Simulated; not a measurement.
# STl2, BLYP: a self-consistent calculation at fixed positions

Program: an electronic-structure code (development build), plane waves with its own PAW datasets. The cell is a known structure type with other elements put in, then strained and with its atoms displaced. It was generated, and needn't be a real material.

## Input

Lengths are in Å, energies in eV and positions fractional. Keys for the starting density, mixing and convergence are left out.

```yaml
crystal:
  lattice:
    - [-0.01498, 3.84908, 3.707954]
    - [3.818576, -0.063803, 3.756777]
    - [3.657991, 3.737317, 0.096783]
  atoms:
    - { symbol: S, position: [0.060507, 0.965405, 0.960635] }
    - { symbol: Tl, position: [0.193276, 0.291127, 0.181465] }
    - { symbol: Tl, position: [0.803264, 0.735213, 0.742266] }
kpoints:
  mp_grid: { grid: [4, 4, 4], shift: [0.0, 0.0, 0.0] }
magnetization:
  spin_polarized: false
scf:
  occupations: { method: fermi_dirac }
  lower_state_search: "off"
hamiltonian:
  pseudopotentials: { kind: paw }
  xc: blyp
basis:
  ecutwfc: 420
```

## Result

- Free energy: -23851.4635 eV per cell, -7950.4878 eV per atom (its zero depends on the PAW datasets)
- Energy extrapolated to zero smearing: -23851.4592 eV per cell
- Valence electrons: 32
- k-points at the start of the run: 36
- Spin: not polarised

Electrons near each atom are the smooth valence density's integral over a sphere (radii in Å: S 1.32, Tl 1.40). The spheres may overlap, only waves up to 11 Å⁻¹ are summed, and the values aren't ionic charges.

| Atom | Electrons |
|---|---|
| S 1 | 5.13 |
| Tl 2 | 11.19 |
| Tl 3 | 11.18 |

Long-wave Fourier components of the smooth valence density, as its integral over the cell times exp(-iG·r), in electrons:

| h k l | d, Å | Re | Im |
|---|---|---|---|
| 0 1 0 | 4.434 | 0.94 | 1.21 |
| 1 0 0 | 4.355 | 10.2 | -1.52 |
| 1 1 1 | 4.339 | -2.20 | -0.73 |
| 0 0 1 | 4.188 | 7.35 | 1.82 |
| 1 0 1 | 3.822 | -10.6 | -4.10 |
| 0 1 1 | 3.741 | -13.4 | -1.03 |
| 1 1 0 | 3.682 | -12.9 | 0.59 |
| 1 -1 0 | 2.738 | 12.6 | -0.23 |
| 1 2 1 | 2.678 | 13.8 | 1.64 |
| 2 1 1 | 2.670 | 11.0 | 1.04 |
| 0 1 -1 | 2.633 | 12.5 | -3.54 |
| 1 1 2 | 2.613 | 11.0 | 4.59 |
| 1 0 -1 | 2.573 | 12.6 | -3.68 |
| 2 0 1 | 2.322 | -6.25 | -2.66 |

This state isn't known to be the ground state.
